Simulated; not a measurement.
# Te4In2Li2, PBE: a self-consistent calculation at fixed positions

Program: an electronic-structure code (development build), plane waves with its own PAW datasets. The cell is a known structure type with other elements put in, at an estimated volume. It was generated, and needn't be a real material.

## Input

Lengths are in Å, energies in eV and positions fractional. Keys for the starting density, mixing and convergence are left out.

```yaml
crystal:
  lattice:
    - [0.0, 6.691305, 0.0]
    - [6.691305, 0.0, 0.0]
    - [3.345652, 3.345652, -6.157724]
  atoms:
    - { symbol: Te, position: [0.375, 0.35577, 0.75] }
    - { symbol: Te, position: [0.64423, 0.125, 0.25] }
    - { symbol: Te, position: [0.875, 0.89423, 0.75] }
    - { symbol: Te, position: [0.10577, 0.625, 0.25] }
    - { symbol: In, position: [0.0, 0.0, 0.0] }
    - { symbol: In, position: [0.75, 0.25, 0.5] }
    - { symbol: Li, position: [0.5, 0.5, 0.0] }
    - { symbol: Li, position: [0.25, 0.75, 0.5] }
kpoints:
  mp_grid: { grid: [3, 3, 3], shift: [0.0, 0.0, 0.0] }
magnetization:
  spin_polarized: false
scf:
  occupations: { method: fermi_dirac }
  lower_state_search: "off"
hamiltonian:
  pseudopotentials: { kind: paw }
  xc: pbe
basis:
  ecutwfc: 420
```

## Result

- Free energy: -39529.6858 eV per cell, -4941.2107 eV per atom (its zero depends on the PAW datasets)
- Energy extrapolated to zero smearing: -39529.6858 eV per cell
- Valence electrons: 96
- k-points at the start of the run: 6
- Spin: not polarised

Electrons near each atom are the smooth valence density's integral over a sphere (radii in Å: Te 1.40, In 1.40, Li 1.40). The spheres may overlap, only waves up to 11 Å⁻¹ are summed, and the values aren't ionic charges.

| Atom | Electrons |
|---|---|
| Te 1 | 14.18 |
| Te 2 | 14.18 |
| Te 3 | 14.18 |
| Te 4 | 14.18 |
| In 5 | 11.51 |
| In 6 | 11.51 |
| Li 7 | 2.49 |
| Li 8 | 2.49 |

Long-wave Fourier components of the smooth valence density, as its integral over the cell times exp(-iG·r), in electrons:

| h k l | d, Å | Re | Im |
|---|---|---|---|
| 0 1 0 | 5.880 | 10.8 | -10.8 |
| 1 0 0 | 5.880 | 10.8 | 10.8 |
| 0 1 1 | 5.880 | 10.8 | 10.8 |
| 1 0 1 | 5.880 | 10.8 | -10.8 |
| 1 1 2 | 3.752 | 21.8 | -44.4 |
| 1 1 0 | 3.752 | 21.8 | 44.4 |
| 1 -1 1 | 3.752 | 21.8 | 44.4 |
| 1 -1 -1 | 3.752 | 21.8 | -44.4 |
| 0 1 2 | 3.499 | 4.60 | -4.60 |
| 0 1 -1 | 3.499 | 4.60 | 4.60 |
| 1 0 2 | 3.499 | 4.60 | 4.60 |
| 1 0 -1 | 3.499 | 4.60 | -4.60 |
| 0 2 1 | 3.346 | -20.3 | 0.00 |
| 2 0 1 | 3.346 | -20.3 | 0.00 |

This state isn't known to be the ground state.
